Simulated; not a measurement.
# Pt2Hf2Sn2, a composed functional: a self-consistent calculation at fixed positions

Program: an electronic-structure code (development build), plane waves with its own PAW datasets. The cell is a crystal's, with a point defect. It was generated, and needn't be a real material.

## Input

Lengths are in Å, energies in eV and positions fractional. Keys for the starting density, mixing and convergence are left out.

```yaml
crystal:
  lattice:
    - [-6.436297, 3.40804, 3.293733]
    - [3.154189, 0.017162, 3.148653]
    - [3.095333, 3.086392, 0.076017]
  atoms:
    - { symbol: Pt, position: [0.25801, 0.756824, 0.755335] }
    - { symbol: Hf, position: [0.737337, 0.247941, 0.245145] }
    - { symbol: Sn, position: [0.992598, 0.984913, 0.003333] }
    - { symbol: Sn, position: [0.503462, 0.515165, 0.487455] }
    - { symbol: Pt, position: [0.119639, 0.3544, 0.382266] }
    - { symbol: Hf, position: [0.620778, 0.867956, 0.883794] }
kpoints:
  mp_grid: { grid: [3, 5, 5], shift: [0.0, 0.0, 0.0] }
magnetization:
  spin_polarized: false
scf:
  occupations: { method: gaussian, width: 0.0333 }
  lower_state_search: "off"
hamiltonian:
  pseudopotentials: { kind: paw }
  xc:
    exchange: { pbe: { weight: 1.0, kappa: 1.068, mu: 0.1297 } }
    correlation: pbesol
basis:
  ecutwfc: 420
```

## Result

- Free energy: -67925.0578 eV per cell, -11320.8430 eV per atom (its zero depends on the PAW datasets)
- Energy extrapolated to zero smearing: -67925.0564 eV per cell
- Valence electrons: 116
- k-points at the start of the run: 38
- Spin: not polarised

Electrons near each atom are the smooth valence density's integral over a sphere (radii in Å: Pt 1.40, Hf 1.40, Sn 1.40). The spheres may overlap, only waves up to 11 Å⁻¹ are summed, and the values aren't ionic charges.

| Atom | Electrons |
|---|---|
| Pt 1 | 16.89 |
| Hf 2 | 24.22 |
| Sn 3 | 12.37 |
| Sn 4 | 12.55 |
| Pt 5 | 17.06 |
| Hf 6 | 24.65 |

Long-wave Fourier components of the smooth valence density, as the integral over the cell of the density times exp(-iG·r), in electrons:

| h k l | d, Å | Re | Im |
|---|---|---|---|
| 1 0 0 | 7.599 | -8.23 | 13.7 |
| 2 0 0 | 3.800 | -11.2 | -34.2 |
| 1 -1 -1 | 3.781 | 4.30 | -1.13 |
| 0 1 0 | 3.761 | 6.34 | -0.57 |
| 0 0 1 | 3.705 | 6.30 | -3.24 |
| 0 1 1 | 3.654 | -14.0 | 32.8 |
| 1 -1 0 | 3.627 | -11.6 | 31.1 |
| 1 0 -1 | 3.538 | -15.7 | 30.4 |
| 2 -1 -1 | 3.169 | 16.8 | 0.71 |
| 1 1 0 | 3.162 | 16.8 | -2.40 |
| 1 0 1 | 3.156 | 16.7 | 2.34 |
| 1 1 1 | 2.955 | -2.06 | -9.11 |
| 2 -1 0 | 2.937 | -1.03 | -11.9 |
| 2 0 -1 | 2.868 | -1.32 | -9.46 |

This state isn't known to be the ground state.
